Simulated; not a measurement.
# O6Pb2TeMg, r2SCAN: a self-consistent calculation at fixed positions

Program: an electronic-structure code (development build), plane waves with its own PAW datasets. The cell matches entry 1008898 of the Crystallography Open Database, at 1.024 times its volume per atom.

## Input

Lengths are in Å, energies in eV and positions fractional. Keys for the starting density, mixing and convergence are left out.

```yaml
crystal:
  lattice:
    - [0.0, 4.030575, 4.030575]
    - [4.030575, 0.0, 4.030575]
    - [4.030575, 4.030575, 0.0]
  atoms:
    - { symbol: O, position: [0.7392, 0.2608, 0.2608] }
    - { symbol: O, position: [0.2608, 0.7392, 0.2608] }
    - { symbol: O, position: [0.2608, 0.7392, 0.7392] }
    - { symbol: O, position: [0.7392, 0.2608, 0.7392] }
    - { symbol: O, position: [0.2608, 0.2608, 0.7392] }
    - { symbol: O, position: [0.7392, 0.7392, 0.2608] }
    - { symbol: Pb, position: [0.25, 0.25, 0.25] }
    - { symbol: Pb, position: [0.75, 0.75, 0.75] }
    - { symbol: Te, position: [0.5, 0.5, 0.5] }
    - { symbol: Mg, position: [0.0, 0.0, 0.0] }
kpoints:
  mp_grid: { grid: [4, 4, 4], shift: [0.0, 0.0, 0.0] }
magnetization:
  spin_polarized: false
scf:
  occupations: { method: fermi_dirac, width: 0.0632 }
  lower_state_search: "off"
hamiltonian:
  pseudopotentials: { kind: paw }
  xc: r2scan
basis:
  ecutwfc: 500
```

## Result

- Free energy: -36174.9304 eV per cell, -3617.4930 eV per atom (its zero depends on the PAW datasets)
- Energy extrapolated to zero smearing: -36174.9304 eV per cell
- Valence electrons: 90
- k-points at the start of the run: 8
- Spin: not polarised

Electrons near each atom are the smooth valence density's integral over a sphere (radii in Å: O 0.95, Pb 1.40, Te 1.40, Mg 1.40). The spheres may overlap, only waves up to 11 Å⁻¹ are summed, and the values aren't ionic charges.

| Atom | Electrons |
|---|---|
| O 1 | 5.76 |
| O 2 | 5.76 |
| O 3 | 5.76 |
| O 4 | 5.76 |
| O 5 | 5.76 |
| O 6 | 5.76 |
| Pb 7 | 11.72 |
| Pb 8 | 11.72 |
| Te 9 | 15.31 |
| Mg 10 | 9.42 |

Long-wave Fourier components of the smooth valence density, as its integral over the cell times exp(-iG·r), in electrons:

| h k l | d, Å | Re | Im |
|---|---|---|---|
| 0 0 1 | 4.654 | -5.99 | 0.00 |
| 0 1 0 | 4.654 | -5.99 | 0.00 |
| 1 0 0 | 4.654 | -5.99 | 0.00 |
| 1 1 1 | 4.654 | -5.99 | 0.00 |
| 0 1 1 | 4.031 | 10.7 | 0.00 |
| 1 0 1 | 4.031 | 10.7 | 0.00 |
| 1 1 0 | 4.031 | 10.7 | 0.00 |
| 0 1 -1 | 2.850 | 21.1 | 0.00 |
| 1 0 -1 | 2.850 | 21.1 | 0.00 |
| 1 1 2 | 2.850 | 21.1 | 0.00 |
| 1 2 1 | 2.850 | 21.1 | 0.00 |
| 1 -1 0 | 2.850 | 21.1 | 0.00 |
| 2 1 1 | 2.850 | 21.1 | 0.00 |
| 0 1 2 | 2.430 | -0.61 | 0.00 |

This state isn't known to be the ground state.
